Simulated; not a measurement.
# Bi2I2Br2S4, a composed functional: a self-consistent calculation at fixed positions

Program: an electronic-structure code (development build), plane waves with its own PAW datasets. The cell is a known structure type with other elements put in, at an estimated volume. It was generated, and needn't be a real material.

## Input

Lengths are in Å, energies in eV and positions fractional. Keys for the starting density, mixing and convergence are left out.

```yaml
crystal:
  lattice:
    - [0.0, 4.26052, 0.0]
    - [6.890424, -2.13026, 0.0]
    - [0.190056, 0.0, -10.175899]
  atoms:
    - { symbol: Bi, position: [0.28313, 0.56626, 0.30409] }
    - { symbol: Bi, position: [0.71687, 0.43374, 0.69591] }
    - { symbol: I, position: [0.0, 0.0, 0.5] }
    - { symbol: I, position: [0.0, 0.0, 0.0] }
    - { symbol: Br, position: [0.63792, 0.27584, 0.0724] }
    - { symbol: Br, position: [0.36208, 0.72416, 0.9276] }
    - { symbol: S, position: [0.9196, 0.8392, 0.2559] }
    - { symbol: S, position: [0.0804, 0.1608, 0.7441] }
    - { symbol: S, position: [0.3567, 0.7134, 0.5534] }
    - { symbol: S, position: [0.6433, 0.2866, 0.4466] }
kpoints:
  mp_grid: { grid: [4, 2, 1], shift: [0, 0, 0] }
magnetization:
  spin_polarized: false
scf:
  occupations: { method: fermi_dirac }
hamiltonian:
  pseudopotentials: { kind: paw }
  xc:
    exchange: pbe
    correlation: pbe
    exx: [{ coeff: 0.341, omega: 0.635 }, { coeff: 0.103 }]
total_charge: -1
basis:
  ecutwfc: 420
```

## Result

The hybrid ran on the mesh above. Its free energy and density were then corrected to a 5×3×2 mesh, by adding the change that a PBE run showed between the two meshes.

- Free energy: -49009.8743 eV per cell, -4900.9874 eV per atom (its zero depends on the PAW datasets)
- Valence electrons: 103
- k-points at the start of the run: 6
- Spin: not polarised

Electrons near each atom are the smooth valence density's integral over a sphere (radii in Å: Bi 1.40, I 1.40, Br 1.40, S 1.32). The spheres may overlap, only waves up to 11 Å⁻¹ are summed, and the values aren't ionic charges.

| Atom | Electrons |
|---|---|
| Bi 1 | 12.53 |
| Bi 2 | 12.53 |
| I 3 | 14.98 |
| I 4 | 14.99 |
| Br 5 | 6.05 |
| Br 6 | 6.05 |
| S 7 | 5.18 |
| S 8 | 5.18 |
| S 9 | 5.14 |
| S 10 | 5.14 |

Long-wave Fourier components of the smooth valence density, as its integral over the cell times exp(-iG·r), in electrons:

| h k l | d, Å | Re | Im |
|---|---|---|---|
| 0 0 1 | 10.176 | -8.57 | 0.00 |
| 0 1 0 | 6.889 | 7.84 | 0.00 |
| 0 1 1 | 5.755 | 17.1 | 0.00 |
| 0 1 -1 | 5.656 | -1.73 | 0.00 |
| 0 0 2 | 5.088 | 14.3 | 0.00 |
| 0 1 2 | 4.130 | 25.1 | 0.00 |
| 1 0 0 | 4.070 | 16.9 | 0.00 |
| 1 -1 0 | 4.070 | 16.9 | 0.00 |
| 0 1 -2 | 4.057 | 40.4 | 0.00 |
| 1 0 1 | 3.787 | -9.01 | 0.00 |
| 1 -1 -1 | 3.787 | -9.03 | 0.00 |
| 1 0 -1 | 3.772 | 10.2 | 0.00 |
| 1 -1 1 | 3.772 | 10.2 | 0.00 |
| 0 2 0 | 3.445 | 19.1 | 0.00 |

This state isn't known to be the ground state.
